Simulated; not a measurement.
# NdB6, PBE: a self-consistent calculation at fixed positions

Program: an electronic-structure code (development build), plane waves with its own PAW datasets. The cell matches entry 5910021 of the Crystallography Open Database, at 0.990 times its volume per atom.

## Input

Lengths are in Å, energies in eV and positions fractional. Keys for the starting density, mixing and convergence are left out.

```yaml
crystal:
  lattice:
    - [4.10452218, 0.0, 0.0]
    - [0.0, 4.10452218, 0.0]
    - [0.0, 0.0, 4.10452218]
  atoms:
    - { symbol: Nd, position: [0.0, 0.0, 0.0] }
    - { symbol: B, position: [0.5, 0.5, 0.207] }
    - { symbol: B, position: [0.5, 0.5, 0.793] }
    - { symbol: B, position: [0.207, 0.5, 0.5] }
    - { symbol: B, position: [0.793, 0.5, 0.5] }
    - { symbol: B, position: [0.5, 0.207, 0.5] }
    - { symbol: B, position: [0.5, 0.793, 0.5] }
kpoints:
  mp_grid: { grid: [5, 5, 5], shift: [0.5, 0.5, 0.5] }
magnetization:
  spin_polarized: true
scf:
  occupations: { method: fermi_dirac }
hamiltonian:
  pseudopotentials: { kind: paw }
  xc: pbe
basis:
  ecutwfc: 420
```

## Result

- Free energy: -8269.9594 eV per cell, -1181.4228 eV per atom (its zero depends on the PAW datasets)
- Energy extrapolated to zero smearing: -8269.8940 eV per cell
- Valence electrons: 32
- k-points at the start of the run: 63 (the crystal's symmetry wasn't imposed)
- Spin: collinear
- Total spin moment of the cell: about 3.4 μB

Electrons near each atom are the smooth valence density's integral over a sphere (radii in Å: Nd 1.40, B 1.15). The spheres may overlap, only waves up to 11 Å⁻¹ are summed, and the values aren't ionic charges. The spin moments are the program's own, from other spheres that don't overlap.

| Atom | Electrons | Spin moment, μB |
|---|---|---|
| Nd 1 | 11.53 | 3.33 |
| B 2 | 3.74 | 0.00 |
| B 3 | 3.74 | 0.00 |
| B 4 | 3.74 | 0.00 |
| B 5 | 3.74 | 0.00 |
| B 6 | 3.74 | 0.00 |
| B 7 | 3.74 | 0.00 |

Long-wave Fourier components of the smooth valence density, as its integral over the cell times exp(-iG·r), in electrons:

| h k l | d, Å | Re | Im |
|---|---|---|---|
| 0 0 1 | 4.104 | 1.93 | 0.00 |
| 0 1 0 | 4.104 | 1.93 | 0.00 |
| 1 0 0 | 4.104 | 1.93 | 0.00 |
| 0 1 1 | 2.902 | 7.59 | 0.00 |
| 0 1 -1 | 2.902 | 7.59 | 0.00 |
| 1 0 1 | 2.902 | 7.59 | 0.00 |
| 1 0 -1 | 2.902 | 7.59 | 0.00 |
| 1 1 0 | 2.902 | 7.59 | 0.00 |
| 1 -1 0 | 2.902 | 7.59 | 0.00 |
| 1 1 1 | 2.370 | 6.19 | 0.00 |
| 1 1 -1 | 2.370 | 6.18 | 0.00 |
| 1 -1 1 | 2.370 | 6.18 | 0.00 |
| 1 -1 -1 | 2.370 | 6.18 | 0.00 |
| 0 0 2 | 2.052 | 4.84 | 0.00 |

This state isn't known to be the ground state. An open f shell has many self-consistent states, and a run often ends in a higher one.
